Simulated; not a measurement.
# Na8Ag4As4, PBE: a self-consistent calculation at fixed positions

Program: an electronic-structure code (development build), plane waves with its own PAW datasets. The cell is a slab in vacuum. It was generated, and needn't be a real material.

## Input

Lengths are in Å, energies in eV and positions fractional. Keys for the starting density, mixing and convergence are left out.

```yaml
crystal:
  lattice:
    - [5.567222, 0.0, 0.0]
    - [0.289557, -5.633949, 0.0]
    - [0.0, 0.0, 28.22214067]
  atoms:
    - { symbol: Na, position: [0.781758, 0.986237, 0.45431094] }
    - { symbol: Na, position: [0.764738, 0.114531, 0.66308384] }
    - { symbol: Na, position: [0.181703, 0.085722, 0.38000176] }
    - { symbol: Na, position: [0.314039, 0.19098, 0.58110765] }
    - { symbol: Na, position: [0.298765, 0.660374, 0.31855358] }
    - { symbol: Na, position: [0.341218, 0.815136, 0.50474373] }
    - { symbol: Na, position: [0.801503, 0.32797, 0.30947362] }
    - { symbol: Na, position: [0.875956, 0.393359, 0.52760101] }
    - { symbol: Ag, position: [0.022821, 0.607154, 0.41097596] }
    - { symbol: Ag, position: [0.064527, 0.653558, 0.62650312] }
    - { symbol: Ag, position: [0.532521, 0.607183, 0.42269136] }
    - { symbol: Ag, position: [0.574011, 0.654523, 0.63821493] }
    - { symbol: As, position: [0.746058, 0.802565, 0.36183897] }
    - { symbol: As, position: [0.816608, 0.956308, 0.56564427] }
    - { symbol: As, position: [0.346559, 0.308499, 0.48191735] }
    - { symbol: As, position: [0.373366, 0.429846, 0.69052638] }
kpoints:
  mp_grid: { grid: [3, 3, 1], shift: [0.5, 0.0, 0.0] }
magnetization:
  spin_polarized: false
scf:
  occupations: { method: fermi_dirac }
hamiltonian:
  pseudopotentials: { kind: paw }
  xc: pbe
basis:
  ecutwfc: 420
efield:
  axis: 3
  dipole_correction: true
  amplitude: -0.238
```

## Result

- Free energy: -61678.9947 eV per cell, -3854.9372 eV per atom (its zero depends on the PAW datasets)
- Energy extrapolated to zero smearing: -61678.8704 eV per cell
- Valence electrons: 208
- k-points at the start of the run: 5
- Spin: not polarised

Electrons near each atom are the smooth valence density's integral over a sphere (radii in Å: Na 1.40, Ag 1.40, As 1.40). The spheres may overlap, only waves up to 11 Å⁻¹ are summed, and the values aren't ionic charges.

| Atom | Electrons |
|---|---|
| Na 1 | 8.38 |
| Na 2 | 8.27 |
| Na 3 | 8.27 |
| Na 4 | 8.28 |
| Na 5 | 8.25 |
| Na 6 | 8.32 |
| Na 7 | 8.20 |
| Na 8 | 8.30 |
| Ag 9 | 18.20 |
| Ag 10 | 18.00 |
| Ag 11 | 18.21 |
| Ag 12 | 18.17 |
| As 13 | 14.27 |
| As 14 | 13.93 |
| As 15 | 13.96 |
| As 16 | 13.98 |

Long-wave Fourier components of the smooth valence density, as the integral over the cell of the density times exp(-iG·r), in electrons:

| h k l | d, Å | Re | Im |
|---|---|---|---|
| 0 0 1 | 28.222 | -154 | 4.69 |
| 0 0 2 | 14.111 | 39.8 | -0.42 |
| 0 0 3 | 9.407 | 43.7 | -12.1 |
| 0 0 4 | 7.056 | -51.4 | 23.1 |
| 0 0 5 | 5.644 | 14.5 | -23.4 |
| 0 1 0 | 5.634 | -32.2 | 32.6 |
| 1 0 0 | 5.560 | -7.20 | 6.94 |
| 0 1 1 | 5.525 | 25.6 | -28.6 |
| 0 1 -1 | 5.525 | 10.0 | -20.8 |
| 1 0 1 | 5.455 | 8.29 | -14.7 |
| 1 0 -1 | 5.455 | -2.81 | 4.88 |
| 0 1 2 | 5.232 | -0.83 | 0.29 |
| 0 1 -2 | 5.232 | 19.5 | 4.69 |
| 1 0 2 | 5.173 | 1.49 | 4.07 |

This state isn't known to be the ground state.
